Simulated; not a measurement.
# Na2As4In2K4, r2SCAN: a self-consistent calculation at fixed positions

Program: an electronic-structure code (development build), plane waves with its own PAW datasets. The cell matches entry 8104488 of the Crystallography Open Database, at 1.016 times its volume per atom.

## Input

Lengths are in Å, energies in eV and positions fractional. Keys for the starting density, mixing and convergence are left out.

```yaml
crystal:
  lattice:
    - [0.0, 0.0, 6.818144]
    - [6.806082, 0.0, 0.0]
    - [3.403041, 7.683718, -3.409072]
  atoms:
    - { symbol: Na, position: [0.25, 0.0, 0.0] }
    - { symbol: Na, position: [0.75, 0.0, 0.0] }
    - { symbol: As, position: [0.60102, 0.61508, 0.20204] }
    - { symbol: As, position: [0.39898, 0.38492, 0.79796] }
    - { symbol: As, position: [0.89898, 0.81712, 0.79796] }
    - { symbol: As, position: [0.10102, 0.18288, 0.20204] }
    - { symbol: In, position: [0.75, 0.5, 0.0] }
    - { symbol: In, position: [0.25, 0.5, 0.0] }
    - { symbol: K, position: [0.8239, 0.41513, 0.6478] }
    - { symbol: K, position: [0.1761, 0.58487, 0.3522] }
    - { symbol: K, position: [0.6761, 0.06293, 0.3522] }
    - { symbol: K, position: [0.3239, 0.93707, 0.6478] }
kpoints:
  mp_grid: { grid: [3, 3, 3], shift: [0.0, 0.0, 0.5] }
magnetization:
  spin_polarized: false
scf:
  occupations: { method: fermi_dirac }
  lower_state_search: "off"
hamiltonian:
  pseudopotentials: { kind: paw }
  xc: r2scan
basis:
  ecutwfc: 500
```

## Result

- Free energy: -39836.9940 eV per cell, -3319.7495 eV per atom (its zero depends on the PAW datasets)
- Energy extrapolated to zero smearing: -39836.9938 eV per cell
- Valence electrons: 140
- k-points at the start of the run: 8
- Spin: not polarised

Electrons near each atom are the smooth valence density's integral over a sphere (radii in Å: Na 1.40, As 1.40, In 1.40, K 1.40). The spheres may overlap, only waves up to 11 Å⁻¹ are summed, and the values aren't ionic charges.

| Atom | Electrons |
|---|---|
| Na 1 | 8.31 |
| Na 2 | 8.31 |
| As 3 | 14.05 |
| As 4 | 14.05 |
| As 5 | 14.05 |
| As 6 | 14.05 |
| In 7 | 11.44 |
| In 8 | 11.44 |
| K 9 | 7.83 |
| K 10 | 7.83 |
| K 11 | 7.83 |
| K 12 | 7.83 |

Long-wave Fourier components of the smooth valence density, as its integral over the cell times exp(-iG·r), in electrons:

| h k l | d, Å | Re | Im |
|---|---|---|---|
| 0 0 1 | 7.684 | 38.1 | 0.00 |
| 0 1 0 | 6.223 | -14.4 | 0.00 |
| 0 1 1 | 6.223 | -14.4 | 0.00 |
| 0 1 -1 | 4.093 | -2.01 | 0.00 |
| 0 1 2 | 4.093 | -2.01 | 0.00 |
| 1 -1 0 | 4.081 | 25.0 | 0.00 |
| 1 1 1 | 4.081 | -25.0 | 0.00 |
| 1 1 -1 | 4.081 | 25.0 | 0.00 |
| 1 -1 -2 | 4.081 | -25.0 | 0.00 |
| 0 0 2 | 3.842 | -12.9 | 0.00 |
| 2 0 -1 | 3.409 | 35.8 | 0.00 |
| 0 2 1 | 3.403 | -31.3 | 0.00 |
| 2 0 0 | 3.116 | -29.4 | 0.00 |
| 2 0 -2 | 3.116 | -29.4 | 0.00 |

This state isn't known to be the ground state.
